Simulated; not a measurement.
# RuSr2H6, revPBE: a self-consistent calculation at fixed positions

Program: an electronic-structure code (development build), plane waves with its own PAW datasets. The cell is strained, with displaced atoms. It was generated, and needn't be a real material.

## Input

Lengths are in Å, energies in eV and positions fractional. Keys for the starting density, mixing and convergence are left out.

```yaml
crystal:
  lattice:
    - [-0.048376, 3.693627, 3.602598]
    - [3.670496, 0.017382, 3.53684]
    - [3.761031, 3.718405, -0.073153]
  atoms:
    - { symbol: Ru, position: [0.015254, 0.981261, 0.010823], spin: 2.0 }
    - { symbol: Sr, position: [0.264441, 0.226734, 0.232856], spin: 0.0 }
    - { symbol: Sr, position: [0.74012, 0.744934, 0.765953], spin: 0.0 }
    - { symbol: H, position: [0.803896, 0.21514, 0.202027], spin: 0.0 }
    - { symbol: H, position: [0.205106, 0.777222, 0.213988], spin: 0.0 }
    - { symbol: H, position: [0.230017, 0.767791, 0.768923], spin: 0.0 }
    - { symbol: H, position: [0.777251, 0.207144, 0.780323], spin: 0.0 }
    - { symbol: H, position: [0.210977, 0.232034, 0.782888], spin: 0.0 }
    - { symbol: H, position: [0.785964, 0.786401, 0.218268], spin: 0.0 }
kpoints:
  mp_grid: { grid: [4, 4, 4], shift: [0.5, 0.5, 0.0] }
magnetization:
  spin_polarized: true
scf:
  occupations: { method: fermi_dirac }
hamiltonian:
  pseudopotentials: { kind: paw }
  xc: revpbe
basis:
  ecutwfc: 420
```

## Result

- Free energy: -13081.2787 eV per cell, -1453.4754 eV per atom (its zero depends on the PAW datasets)
- Energy extrapolated to zero smearing: -13081.2787 eV per cell
- Valence electrons: 42
- k-points at the start of the run: 32
- Spin: collinear, with every site's spin moment under 0.01 μB

Electrons near each atom are the smooth valence density's integral over a sphere (radii in Å: Ru 1.40, Sr 1.40, H 0.66). The spheres may overlap, only waves up to 11 Å⁻¹ are summed, and the values aren't ionic charges.

| Atom | Electrons |
|---|---|
| Ru 1 | 16.23 |
| Sr 2 | 8.11 |
| Sr 3 | 8.10 |
| H 4 | 0.77 |
| H 5 | 0.86 |
| H 6 | 0.72 |
| H 7 | 0.71 |
| H 8 | 0.75 |
| H 9 | 0.79 |

Long-wave Fourier components of the smooth valence density, as its integral over the cell times exp(-iG·r), in electrons:

| h k l | d, Å | Re | Im |
|---|---|---|---|
| 0 0 1 | 4.321 | 15.0 | -0.79 |
| 1 0 0 | 4.284 | 12.6 | -1.22 |
| 1 1 1 | 4.207 | 12.2 | -0.62 |
| 0 1 0 | 4.182 | 13.9 | 1.53 |
| 0 1 1 | 3.738 | 1.85 | -0.72 |
| 1 0 1 | 3.697 | 1.54 | -1.95 |
| 1 1 0 | 3.604 | 1.70 | -0.43 |
| 1 0 -1 | 2.645 | 15.2 | -0.08 |
| 1 1 2 | 2.643 | 15.0 | -0.78 |
| 1 -1 0 | 2.614 | 14.7 | -2.32 |
| 0 1 -1 | 2.583 | 14.6 | 2.20 |
| 2 1 1 | 2.579 | 14.6 | -0.94 |
| 1 2 1 | 2.547 | 14.2 | 2.02 |
| 0 1 2 | 2.276 | 5.17 | -0.46 |

This state isn't known to be the ground state.
